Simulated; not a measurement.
# P2Co2Eu, r2SCAN +U: a self-consistent calculation at fixed positions

Program: an electronic-structure code (development build), plane waves with its own PAW datasets. The cell is a known structure type with other elements put in, then strained and with its atoms displaced. It was generated, and needn't be a real material.

## Input

Lengths are in Å, energies in eV and positions fractional. Keys for the starting density, mixing and convergence are left out.

```yaml
crystal:
  lattice:
    - [0.008537, 3.786569, 0.043545]
    - [3.947338, 0.008537, 0.055076]
    - [1.911722, 1.845201, -4.721444]
  atoms:
    - { symbol: P, position: [0.358912, 0.368832, 0.267606] }
    - { symbol: P, position: [0.639878, 0.623411, 0.745642] }
    - { symbol: Co, position: [0.754584, 0.288115, 0.466599], spin: 3.0 }
    - { symbol: Co, position: [0.228886, 0.730604, 0.518626], spin: -3.0 }
    - { symbol: Eu, position: [0.047303, 0.016049, 0.982377], spin: 7.0 }
kpoints:
  mp_grid: { grid: [5, 5, 4], shift: [0.0, 0.0, 0.0] }
magnetization:
  spin_polarized: true
scf:
  occupations: { method: tetrahedron }
hamiltonian:
  pseudopotentials: { kind: paw }
  xc: r2scan
  hubbard:
    projectors: all-electron-ortho-atomic
    sites: [{ species: Co, l: d, u_eff: 4.34 }]
basis:
  ecutwfc: 500
```

## Result

- Free energy: -20560.4970 eV per cell, -4112.0994 eV per atom (its zero depends on the PAW datasets)
- Valence electrons: 61
- k-points at the start of the run: 51
- Spin: collinear
- Total spin moment of the cell: about 6.8 μB

Electrons near each atom are the smooth valence density's integral over a sphere (radii in Å: P 1.39, Co 1.39, Eu 1.40). The spheres may overlap, only waves up to 11 Å⁻¹ are summed, and the values aren't ionic charges. The spin moments are the program's own, from other spheres that don't overlap.

| Atom | Electrons | Spin moment, μB |
|---|---|---|
| P 1 | 5.32 | -0.04 |
| P 2 | 5.19 | -0.04 |
| Co 3 | 17.34 | 1.56 |
| Co 4 | 17.28 | -1.70 |
| Eu 5 | 14.99 | 6.66 |

Long-wave Fourier components of the smooth valence density, as its integral over the cell times exp(-iG·r), in electrons:

| h k l | d, Å | Re | Im |
|---|---|---|---|
| 0 0 1 | 4.769 | -16.7 | 0.12 |
| 0 1 0 | 3.683 | 2.79 | -0.96 |
| 0 1 1 | 3.611 | 8.38 | 0.16 |
| 1 0 0 | 3.546 | 9.77 | -3.17 |
| 1 0 1 | 3.492 | 9.58 | -1.71 |
| 1 1 1 | 2.737 | -12.5 | -3.53 |
| 1 -1 0 | 2.727 | -12.3 | -4.43 |
| 0 1 -1 | 2.510 | 17.4 | -2.39 |
| 1 0 -1 | 2.462 | 3.54 | -3.09 |
| 0 1 2 | 2.443 | 12.7 | 0.96 |
| 1 1 0 | 2.411 | 28.3 | -3.14 |
| 1 0 2 | 2.408 | 3.73 | -1.49 |
| 0 0 2 | 2.384 | 26.2 | 3.79 |
| 1 -1 1 | 2.370 | 28.5 | 2.68 |

This state isn't known to be the ground state.
